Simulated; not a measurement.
# BaVO3, B3LYP5: a self-consistent calculation at fixed positions

Program: an electronic-structure code (development build), plane waves with its own PAW datasets. The cell is a known structure type with other elements put in, at an estimated volume. It was generated, and needn't be a real material.

## Input

Lengths are in Å, energies in eV and positions fractional. Keys for the starting density, mixing and convergence are left out.

```yaml
crystal:
  lattice:
    - [3.96846171, 0.0, 0.0]
    - [0.0, 3.96846171, 0.0]
    - [0.0, 0.0, 3.96846171]
  atoms:
    - { symbol: Ba, position: [0.0, 0.0, 0.0] }
    - { symbol: V, position: [0.5, 0.5, 0.5] }
    - { symbol: O, position: [0.5, 0.5, 0.0] }
    - { symbol: O, position: [0.0, 0.5, 0.5] }
    - { symbol: O, position: [0.5, 0.0, 0.5] }
kpoints:
  mp_grid: { grid: [3, 3, 3], shift: [0, 0, 0] }
magnetization:
  spin_polarized: false
scf:
  occupations: { method: gaussian, width: 0.1448 }
hamiltonian:
  pseudopotentials: { kind: paw }
  xc: b3lyp5
basis:
  ecutwfc: 420
```

## Result

The hybrid ran on the mesh above. Its free energy and density were then corrected to a 5×5×5 mesh, by adding the change that a BLYP run showed between the two meshes.

- Free energy: -10585.7596 eV per cell, -2117.1519 eV per atom (its zero depends on the PAW datasets)
- Valence electrons: 41
- k-points at the start of the run: 4
- Spin: not polarised

Electrons near each atom are the smooth valence density's integral over a sphere (radii in Å: Ba 1.40, V 1.40, O 0.95). The spheres may overlap, only waves up to 11 Å⁻¹ are summed, and the values aren't ionic charges.

| Atom | Electrons |
|---|---|
| Ba 1 | 7.45 |
| V 2 | 12.88 |
| O 3 | 5.73 |
| O 4 | 5.73 |
| O 5 | 5.73 |

Long-wave Fourier components of the smooth valence density, as its integral over the cell times exp(-iG·r), in electrons:

| h k l | d, Å | Re | Im |
|---|---|---|---|
| 0 0 1 | 3.969 | -9.55 | 0.00 |
| 0 1 0 | 3.969 | -9.55 | 0.00 |
| 1 0 0 | 3.969 | -9.55 | 0.00 |
| 0 1 1 | 2.806 | 6.42 | 0.00 |
| 0 1 -1 | 2.806 | 6.42 | 0.00 |
| 1 0 1 | 2.806 | 6.42 | 0.00 |
| 1 0 -1 | 2.806 | 6.42 | 0.00 |
| 1 1 0 | 2.806 | 6.42 | 0.00 |
| 1 -1 0 | 2.806 | 6.42 | 0.00 |
| 1 1 1 | 2.291 | 6.09 | 0.00 |
| 1 1 -1 | 2.291 | 6.09 | 0.00 |
| 1 -1 1 | 2.291 | 6.09 | 0.00 |
| 1 -1 -1 | 2.291 | 6.09 | 0.00 |
| 0 0 2 | 1.984 | 15.5 | 0.00 |

This state isn't known to be the ground state.
